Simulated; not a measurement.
# TbBr2F2, a composed functional: a self-consistent calculation at fixed positions

Program: an electronic-structure code (development build), plane waves with its own PAW datasets. The system is an isolated atom, molecule or cluster in a periodic box.

## Input

Lengths are in Å, energies in eV and positions fractional. Keys for the starting density, mixing and convergence are left out.

```yaml
crystal:
  lattice:
    - [12.152995, 0.0, 0.0]
    - [0.0, 13.077069, 0.0]
    - [0.0, 0.0, 12.431807]
  atoms:
    - { symbol: Tb, position: [0.488601793, 0.485639345, 0.521526822], spin: 6 }
    - { symbol: Br, position: [0.639799049, 0.357338401, 0.363310251] }
    - { symbol: Br, position: [0.510109735, 0.665252171, 0.352122632] }
    - { symbol: F, position: [0.360200951, 0.592775493, 0.637171432] }
    - { symbol: F, position: [0.480179992, 0.334747829, 0.647877368] }
kpoints:
  mp_grid: { grid: [1, 1, 1], shift: [0.0, 0.0, 0.0] }
magnetization:
  spin_polarized: true
scf:
  occupations: { method: fermi_dirac, width: 0.0593 }
hamiltonian:
  pseudopotentials: { kind: paw }
  xc: { exchange: { rpw86: 0.65, slater: 0.35 }, correlation: vwn5 }
basis:
  ecutwfc: 420
```

## Result

- Free energy: -17192.0988 eV per cell, -3438.4198 eV per atom (its zero depends on the PAW datasets)
- Energy extrapolated to zero smearing: -17192.0455 eV per cell
- Valence electrons: 47
- k-points at the start of the run: 1
- Spin: collinear
- Total spin moment of the cell: about 7.0 μB

Electrons near each atom are the smooth valence density's integral over a sphere (radii in Å: Tb 1.40, Br 1.40, F 0.96). The spheres may overlap, only waves up to 11 Å⁻¹ are summed, and the values aren't ionic charges. The spin moments are the program's own, from other spheres that don't overlap.

| Atom | Electrons | Spin moment, μB |
|---|---|---|
| Tb 1 | 16.36 | 5.70 |
| Br 2 | 5.84 | 0.40 |
| Br 3 | 5.84 | 0.40 |
| F 4 | 6.54 | 0.14 |
| F 5 | 6.54 | 0.13 |

Long-wave Fourier components of the smooth valence density, as its integral over the cell times exp(-iG·r), in electrons:

| h k l | d, Å | Re | Im |
|---|---|---|---|
| 0 1 0 | 13.077 | -34.8 | -3.28 |
| 0 0 1 | 12.432 | -34.7 | 3.15 |
| 1 0 0 | 12.153 | -40.2 | -2.13 |
| 0 1 1 | 9.010 | 30.1 | -1.41 |
| 0 1 -1 | 9.010 | 24.4 | 6.54 |
| 1 1 0 | 8.902 | 35.7 | 5.77 |
| 1 -1 0 | 8.902 | 24.2 | 0.12 |
| 1 0 1 | 8.690 | 39.4 | -1.37 |
| 1 0 -1 | 8.690 | 21.1 | 4.98 |
| 1 1 1 | 7.238 | -39.1 | -1.91 |
| 1 1 -1 | 7.238 | -16.2 | -7.23 |
| 1 -1 1 | 7.238 | -21.8 | 4.31 |
| 1 -1 -1 | 7.238 | -19.1 | -4.30 |
| 0 2 0 | 6.538 | 11.0 | 3.10 |

This state isn't known to be the ground state.
